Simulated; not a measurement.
# Ni4Ge4N, a composed functional +U: a self-consistent calculation at fixed positions

Program: an electronic-structure code (development build), plane waves with its own PAW datasets. The cell is a crystal's, with a point defect. It was generated, and needn't be a real material.

## Input

Lengths are in Å, energies in eV and positions fractional. Keys for the starting density, mixing and convergence are left out.

```yaml
crystal:
  lattice:
    - [5.793081, -0.01745, -0.116568]
    - [-0.016159, 5.596208, -0.080737]
    - [-0.068765, -0.051434, 3.369729]
  atoms:
    - { symbol: Ni, position: [0.203232, 0.97442, 0.268935] }
    - { symbol: Ni, position: [0.813645, 0.002469, 0.766007] }
    - { symbol: Ni, position: [0.676734, 0.491035, 0.717024] }
    - { symbol: Ni, position: [0.286449, 0.530038, 0.244051] }
    - { symbol: Ge, position: [0.578662, 0.178071, 0.226903] }
    - { symbol: Ge, position: [0.421008, 0.80202, 0.770683] }
    - { symbol: Ge, position: [0.068556, 0.304079, 0.704531] }
    - { symbol: Ge, position: [0.927753, 0.696914, 0.23825] }
    - { symbol: "N", position: [0.924539, 0.194236, 0.221008] }
kpoints:
  mp_grid: { grid: [3, 3, 5], shift: [0.0, 0.0, 0.5] }
magnetization:
  spin_polarized: false
scf:
  occupations: { method: fermi_dirac }
  lower_state_search: "off"
hamiltonian:
  pseudopotentials: { kind: paw }
  xc: { exchange: r2scan, correlation: pbe }
  hubbard:
    projectors: all-electron-ortho-atomic
    sites: [{ species: Ni, l: d, u: 4.36, j: 0.67 }]
basis:
  ecutwfc: 500
```

## Result

- Free energy: -40963.3283 eV per cell, -4551.4809 eV per atom (its zero depends on the PAW datasets)
- Energy extrapolated to zero smearing: -40963.2750 eV per cell
- Valence electrons: 133
- k-points at the start of the run: 23
- Spin: not polarised

Electrons near each atom are the smooth valence density's integral over a sphere (radii in Å: Ni 1.38, Ge 1.40, N 1.02). The spheres may overlap, only waves up to 11 Å⁻¹ are summed, and the values aren't ionic charges.

| Atom | Electrons |
|---|---|
| Ni 1 | 18.31 |
| Ni 2 | 18.39 |
| Ni 3 | 17.94 |
| Ni 4 | 18.05 |
| Ge 5 | 13.32 |
| Ge 6 | 13.26 |
| Ge 7 | 13.60 |
| Ge 8 | 13.23 |
| N 9 | 5.07 |

Eigenvalues of the Hubbard occupation matrices (for one spin):

- Ni 1 3d: 0.82 0.87 0.91 0.94 0.95
- Ni 2 3d: 0.84 0.88 0.89 0.94 0.95
- Ni 3 3d: 0.82 0.85 0.92 0.95 0.96
- Ni 4 3d: 0.83 0.86 0.92 0.94 0.96

Long-wave Fourier components of the smooth valence density, as its integral over the cell times exp(-iG·r), in electrons:

| h k l | d, Å | Re | Im |
|---|---|---|---|
| 1 0 0 | 5.789 | 4.63 | 0.35 |
| 0 1 0 | 5.594 | 2.75 | 1.09 |
| 1 -1 0 | 4.037 | -0.93 | 5.21 |
| 1 1 0 | 4.009 | 16.3 | -1.71 |
| 0 0 1 | 3.367 | -1.38 | -4.20 |
| 1 0 -1 | 2.963 | 29.7 | 6.27 |
| 0 1 -1 | 2.923 | 1.13 | 4.36 |
| 2 0 0 | 2.895 | -16.7 | 0.35 |
| 1 0 1 | 2.860 | -34.0 | -2.99 |
| 0 1 1 | 2.847 | 6.64 | 0.72 |
| 0 2 0 | 2.797 | 21.3 | -3.19 |
| 1 1 -1 | 2.643 | -26.7 | 7.55 |
| 1 -1 -1 | 2.594 | 22.6 | -5.26 |
| 2 -1 0 | 2.578 | 24.6 | 11.7 |

This state isn't known to be the ground state.
